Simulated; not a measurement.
# Ni4Sb2O8, r2SCAN: a self-consistent calculation at fixed positions

Program: an electronic-structure code (development build), plane waves with its own PAW datasets. The cell is a known structure type with other elements put in, at an estimated volume. It was generated, and needn't be a real material.

## Input

Lengths are in Å, energies in eV and positions fractional. Keys for the starting density, mixing and convergence are left out.

```yaml
crystal:
  lattice:
    - [0.0, 4.333027, 4.333027]
    - [4.333027, 0.0, 4.333027]
    - [4.333027, 4.333027, 0.0]
  atoms:
    - { symbol: Ni, position: [0.625, 0.625, 0.625] }
    - { symbol: Ni, position: [0.125, 0.625, 0.625] }
    - { symbol: Ni, position: [0.625, 0.625, 0.125] }
    - { symbol: Ni, position: [0.625, 0.125, 0.625] }
    - { symbol: Sb, position: [0.0, 0.0, 0.0] }
    - { symbol: Sb, position: [0.25, 0.25, 0.25] }
    - { symbol: O, position: [0.3685, 0.3685, 0.3685] }
    - { symbol: O, position: [0.3555, 0.8815, 0.8815] }
    - { symbol: O, position: [0.3685, 0.3685, 0.8945] }
    - { symbol: O, position: [0.8815, 0.3555, 0.8815] }
    - { symbol: O, position: [0.8945, 0.3685, 0.3685] }
    - { symbol: O, position: [0.8815, 0.8815, 0.8815] }
    - { symbol: O, position: [0.3685, 0.8945, 0.3685] }
    - { symbol: O, position: [0.8815, 0.8815, 0.3555] }
kpoints:
  mp_grid: { grid: [4, 4, 4], shift: [0.0, 0.0, 0.0] }
magnetization:
  spin_polarized: false
scf:
  occupations: { method: fermi_dirac }
  lower_state_search: "off"
hamiltonian:
  pseudopotentials: { kind: paw }
  xc: r2scan
basis:
  ecutwfc: 500
```

## Result

- Free energy: -40914.2945 eV per cell, -2922.4496 eV per atom (its zero depends on the PAW datasets)
- Energy extrapolated to zero smearing: -40913.9053 eV per cell
- Valence electrons: 150
- k-points at the start of the run: 8
- Spin: not polarised

Electrons near each atom are the smooth valence density's integral over a sphere (radii in Å: Ni 1.38, Sb 1.40, O 0.95). The spheres may overlap, only waves up to 11 Å⁻¹ are summed, and the values aren't ionic charges.

| Atom | Electrons |
|---|---|
| Ni 1 | 17.19 |
| Ni 2 | 17.19 |
| Ni 3 | 17.19 |
| Ni 4 | 17.19 |
| Sb 5 | 15.04 |
| Sb 6 | 15.04 |
| O 7 | 5.84 |
| O 8 | 5.84 |
| O 9 | 5.84 |
| O 10 | 5.84 |
| O 11 | 5.84 |
| O 12 | 5.84 |
| O 13 | 5.84 |
| O 14 | 5.84 |

Long-wave Fourier components of the smooth valence density, as its integral over the cell times exp(-iG·r), in electrons:

| h k l | d, Å | Re | Im |
|---|---|---|---|
| 0 0 1 | 5.003 | -8.97 | 8.97 |
| 0 1 0 | 5.003 | -8.97 | 8.97 |
| 1 0 0 | 5.003 | -8.97 | 8.97 |
| 1 1 1 | 5.003 | -8.97 | -8.97 |
| 1 2 1 | 3.064 | 17.9 | 0.00 |
| 2 1 1 | 3.064 | 17.9 | 0.00 |
| 0 1 -1 | 3.064 | 17.9 | 0.00 |
| 1 0 -1 | 3.064 | 17.9 | 0.00 |
| 1 1 2 | 3.064 | 17.9 | 0.00 |
| 1 -1 0 | 3.064 | 17.9 | 0.00 |
| 0 1 2 | 2.613 | 26.2 | 26.2 |
| 0 2 1 | 2.613 | 26.2 | 26.2 |
| 1 0 2 | 2.613 | 26.2 | 26.2 |
| 1 1 -1 | 2.613 | 26.2 | -26.2 |

This state isn't known to be the ground state.
